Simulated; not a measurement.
# Br8PdGa2, a composed functional: a self-consistent calculation at fixed positions

Program: an electronic-structure code (development build), plane waves with its own PAW datasets. The cell is strained, with displaced atoms. It was generated, and needn't be a real material.

## Input

Lengths are in Å, energies in eV and positions fractional. Keys for the starting density, mixing and convergence are left out.

```yaml
crystal:
  lattice:
    - [6.476411, 4.028066, -0.029204]
    - [6.426726, -3.950118, 0.016023]
    - [0.580151, 0.043742, -7.256035]
  atoms:
    - { symbol: Br, position: [0.375078, 0.887081, 0.814752] }
    - { symbol: Br, position: [0.124034, 0.647734, 0.172926] }
    - { symbol: Br, position: [0.697189, 0.110389, 0.115582] }
    - { symbol: Br, position: [0.876567, 0.344356, 0.829209] }
    - { symbol: Br, position: [0.415678, 0.369578, 0.727445] }
    - { symbol: Br, position: [0.691386, 0.563791, 0.276783] }
    - { symbol: Pd, position: [0.006606, 0.017471, 0.007359] }
    - { symbol: Br, position: [0.164949, 0.158691, 0.397742] }
    - { symbol: Br, position: [0.840951, 0.836367, 0.670741] }
    - { symbol: Ga, position: [0.204326, 0.216805, 0.639683] }
    - { symbol: Ga, position: [0.741083, 0.79262, 0.348902] }
kpoints:
  mp_grid: { grid: [3, 3, 3], shift: [0.0, 0.5, 0.5] }
magnetization:
  spin_polarized: false
scf:
  occupations: { method: gaussian, width: 0.0371 }
  lower_state_search: "off"
hamiltonian:
  pseudopotentials: { kind: paw }
  xc: { exchange: pbe, correlation: lyp }
basis:
  ecutwfc: 420
```

## Result

- Free energy: -36804.5905 eV per cell, -3345.8719 eV per atom (its zero depends on the PAW datasets)
- Energy extrapolated to zero smearing: -36804.5905 eV per cell
- Valence electrons: 100
- k-points at the start of the run: 14
- Spin: not polarised

Electrons near each atom are the smooth valence density's integral over a sphere (radii in Å: Br 1.40, Pd 1.40, Ga 1.40). The spheres may overlap, only waves up to 11 Å⁻¹ are summed, and the values aren't ionic charges.

| Atom | Electrons |
|---|---|
| Br 1 | 6.01 |
| Br 2 | 5.94 |
| Br 3 | 6.16 |
| Br 4 | 6.04 |
| Br 5 | 6.00 |
| Br 6 | 6.27 |
| Pd 7 | 17.21 |
| Br 8 | 6.48 |
| Br 9 | 5.95 |
| Ga 10 | 12.52 |
| Ga 11 | 12.09 |

Long-wave Fourier components of the smooth valence density, as its integral over the cell times exp(-iG·r), in electrons:

| h k l | d, Å | Re | Im |
|---|---|---|---|
| 0 0 1 | 7.255 | 4.92 | 2.12 |
| 1 0 0 | 6.814 | 20.3 | 3.41 |
| 0 1 0 | 6.745 | 20.6 | -3.83 |
| 1 1 0 | 6.430 | -6.18 | -5.69 |
| 1 0 1 | 5.102 | 29.9 | 1.07 |
| 0 1 1 | 5.023 | 29.5 | 1.15 |
| 1 1 1 | 5.017 | 37.4 | 2.62 |
| 0 1 -1 | 4.861 | -6.80 | -2.33 |
| 1 0 -1 | 4.842 | -6.17 | 4.59 |
| 1 1 -1 | 4.630 | 25.3 | 2.74 |
| 1 -1 0 | 3.989 | 32.9 | 2.58 |
| 2 1 0 | 3.794 | 1.53 | -4.51 |
| 1 2 0 | 3.758 | -3.25 | -6.08 |
| 0 0 2 | 3.627 | -6.31 | -1.94 |

This state isn't known to be the ground state.
